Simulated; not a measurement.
# VOHCl, CAM-B3LYP: a self-consistent calculation at fixed positions

Program: an electronic-structure code (development build), plane waves with its own PAW datasets. The system is an isolated atom, molecule or cluster in a periodic box.

## Input

Lengths are in Å, energies in eV and positions fractional. Keys for the starting density, mixing and convergence are left out.

```yaml
crystal:
  lattice:
    - [8.341222, 0.0, 0.0]
    - [0.0, 9.234759, 0.0]
    - [0.0, 0.0, 10.728621]
  atoms:
    - { symbol: V, position: [0.572785376, 0.614121795, 0.473600774] }
    - { symbol: O, position: [0.493842561, 0.460220618, 0.332148202] }
    - { symbol: H, position: [0.427214624, 0.385878205, 0.356816511] }
    - { symbol: Cl, position: [0.486202814, 0.543016088, 0.667851798] }
kpoints:
  mp_grid: { grid: [1, 1, 1], shift: [0, 0, 0] }
magnetization:
  spin_polarized: false
scf:
  occupations: { method: cold, width: 0.0366 }
hamiltonian:
  pseudopotentials: { kind: paw }
  xc: cam_b3lyp
basis:
  ecutwfc: 420
```

## Result

- Free energy: -4584.2623 eV per cell, -1146.0656 eV per atom (its zero depends on the PAW datasets)
- Valence electrons: 27
- k-points at the start of the run: 1
- Spin: not polarised

Electrons near each atom are the smooth valence density's integral over a sphere (radii in Å: V 1.40, O 0.95, H 0.66, Cl 1.28). The spheres may overlap, only waves up to 11 Å⁻¹ are summed, and the values aren't ionic charges.

| Atom | Electrons |
|---|---|
| V 1 | 11.57 |
| O 2 | 5.79 |
| H 3 | 1.17 |
| Cl 4 | 6.18 |

Long-wave Fourier components of the smooth valence density, as its integral over the cell times exp(-iG·r), in electrons:

| h k l | d, Å | Re | Im |
|---|---|---|---|
| 0 0 1 | 10.729 | -18.7 | -2.07 |
| 0 1 0 | 9.235 | -22.1 | 7.40 |
| 1 0 0 | 8.341 | -23.9 | 3.93 |
| 0 1 1 | 6.999 | 12.8 | -5.40 |
| 0 1 -1 | 6.999 | 16.7 | -8.74 |
| 1 0 1 | 6.585 | 17.1 | -2.24 |
| 1 0 -1 | 6.585 | 15.6 | -6.23 |
| 1 1 0 | 6.190 | 16.5 | -8.91 |
| 1 -1 0 | 6.190 | 22.8 | 3.51 |
| 0 0 2 | 5.364 | 4.04 | 4.03 |
| 1 1 1 | 5.362 | -8.64 | 8.06 |
| 1 1 -1 | 5.362 | -11.3 | 9.89 |
| 1 -1 1 | 5.362 | -18.5 | -5.40 |
| 1 -1 -1 | 5.362 | -13.5 | -0.57 |

This state isn't known to be the ground state.
